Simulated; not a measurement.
# LaH2, a composed functional: a self-consistent calculation at fixed positions

Program: an electronic-structure code (development build), plane waves with its own PAW datasets. The cell is a known structure type with other elements put in, at an estimated volume. It was generated, and needn't be a real material.

## Input

Lengths are in Å, energies in eV and positions fractional. Keys for the starting density, mixing and convergence are left out.

```yaml
crystal:
  lattice:
    - [-2.080344, 2.080344, 2.552227]
    - [2.080344, -2.080344, 2.552227]
    - [2.080344, 2.080344, -2.552227]
  atoms:
    - { symbol: La, position: [0.0, 0.0, 0.0] }
    - { symbol: H, position: [0.75, 0.25, 0.5] }
    - { symbol: H, position: [0.25, 0.75, 0.5] }
kpoints:
  mp_grid: { grid: [6, 6, 6], shift: [0.5, 0.5, 0.5] }
magnetization:
  spin_polarized: false
scf:
  occupations: { method: methfessel_paxton, width: 0.0189 }
  lower_state_search: "off"
hamiltonian:
  pseudopotentials: { kind: paw }
  xc:
    exchange: { pbe: { weight: 1.0, kappa: 0.647, mu: 0.1861 } }
    correlation: lda
basis:
  ecutwfc: 420
```

## Result

- Free energy: -6312.3025 eV per cell, -2104.1008 eV per atom (its zero depends on the PAW datasets)
- Energy extrapolated to zero smearing: -6312.3025 eV per cell
- Valence electrons: 13
- k-points at the start of the run: 28
- Spin: not polarised

Electrons near each atom are the smooth valence density's integral over a sphere (radii in Å: La 1.40, H 0.66). The spheres may overlap, only waves up to 11 Å⁻¹ are summed, and the values aren't ionic charges.

| Atom | Electrons |
|---|---|
| La 1 | 8.20 |
| H 2 | 0.70 |
| H 3 | 0.70 |

Long-wave Fourier components of the smooth valence density, as its integral over the cell times exp(-iG·r), in electrons:

| h k l | d, Å | Re | Im |
|---|---|---|---|
| 0 1 0 | 3.225 | 4.48 | 0.00 |
| 0 1 -1 | 3.225 | 4.48 | 0.00 |
| 1 0 0 | 3.225 | 4.48 | 0.00 |
| 1 0 -1 | 3.225 | 4.48 | 0.00 |
| 0 0 1 | 2.942 | 2.34 | 0.00 |
| 1 -1 0 | 2.942 | 2.34 | 0.00 |
| 1 1 -1 | 2.552 | 1.59 | 0.00 |
| 1 -1 1 | 2.080 | 2.83 | 0.00 |
| 1 -1 -1 | 2.080 | 2.83 | 0.00 |
| 0 2 -1 | 1.928 | 2.20 | 0.00 |
| 1 1 0 | 1.928 | 2.20 | 0.00 |
| 1 1 -2 | 1.928 | 2.20 | 0.00 |
| 2 0 -1 | 1.928 | 2.20 | 0.00 |
| 0 1 1 | 1.748 | 0.75 | 0.00 |

This state isn't known to be the ground state.
